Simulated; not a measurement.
# V2Cl2O2, PBE: a self-consistent calculation at fixed positions

Program: an electronic-structure code (development build), plane waves with its own PAW datasets. The cell is strained, with displaced atoms. It was generated, and needn't be a real material.

## Input

Lengths are in Å, energies in eV and positions fractional. Keys for the starting density, mixing and convergence are left out.

```yaml
crystal:
  lattice:
    - [3.675407, -0.001453, 0.058351]
    - [-0.001269, 3.197307, 0.034251]
    - [0.122104, 0.082098, 7.704879]
  atoms:
    - { symbol: V, position: [0.983485, 0.480447, 0.132342] }
    - { symbol: V, position: [0.509574, 0.007386, 0.888781] }
    - { symbol: Cl, position: [0.988963, 0.036067, 0.318415] }
    - { symbol: Cl, position: [0.492433, 0.520855, 0.676433] }
    - { symbol: O, position: [0.986316, 0.949317, 0.959683] }
    - { symbol: O, position: [0.501018, 0.498406, 0.028611] }
kpoints:
  mp_grid: { grid: [5, 6, 3], shift: [0.5, 0.5, 0.0] }
magnetization:
  spin_polarized: true
scf:
  occupations: { method: cold, width: 0.0321 }
hamiltonian:
  pseudopotentials: { kind: paw }
  xc: pbe
basis:
  ecutwfc: 420
```

## Result

- Free energy: -9123.0284 eV per cell, -1520.5047 eV per atom (its zero depends on the PAW datasets)
- Energy extrapolated to zero smearing: -9123.0285 eV per cell
- Valence electrons: 52
- k-points at the start of the run: 45
- Spin: collinear
- Total spin moment of the cell: about 4.0 μB

Electrons near each atom are the smooth valence density's integral over a sphere (radii in Å: V 1.40, Cl 1.28, O 0.95). The spheres may overlap, only waves up to 11 Å⁻¹ are summed, and the values aren't ionic charges. The spin moments are the program's own, from other spheres that don't overlap.

| Atom | Electrons | Spin moment, μB |
|---|---|---|
| V 1 | 13.12 | 1.55 |
| V 2 | 13.25 | 1.33 |
| Cl 3 | 6.51 | 0.01 |
| Cl 4 | 6.34 | 0.01 |
| O 5 | 5.81 | -0.02 |
| O 6 | 5.83 | -0.02 |

Long-wave Fourier components of the smooth valence density, as its integral over the cell times exp(-iG·r), in electrons:

| h k l | d, Å | Re | Im |
|---|---|---|---|
| 0 0 1 | 7.701 | 22.9 | -0.77 |
| 0 0 2 | 3.850 | 4.10 | 0.30 |
| 1 0 0 | 3.674 | 0.01 | 2.10 |
| 1 0 1 | 3.358 | -0.10 | -16.1 |
| 1 0 -1 | 3.276 | -1.41 | 18.6 |
| 0 1 0 | 3.197 | -0.28 | -0.43 |
| 0 1 1 | 2.975 | -1.37 | 7.46 |
| 0 1 -1 | 2.930 | 2.61 | -6.53 |
| 1 0 2 | 2.701 | -2.58 | -6.92 |
| 1 0 -2 | 2.617 | -2.36 | 7.45 |
| 0 0 3 | 2.567 | 1.96 | 2.91 |
| 0 1 2 | 2.486 | 0.92 | 22.4 |
| 0 1 -2 | 2.434 | 1.82 | -19.4 |
| 1 -1 0 | 2.413 | -1.90 | 0.44 |

This state isn't known to be the ground state.
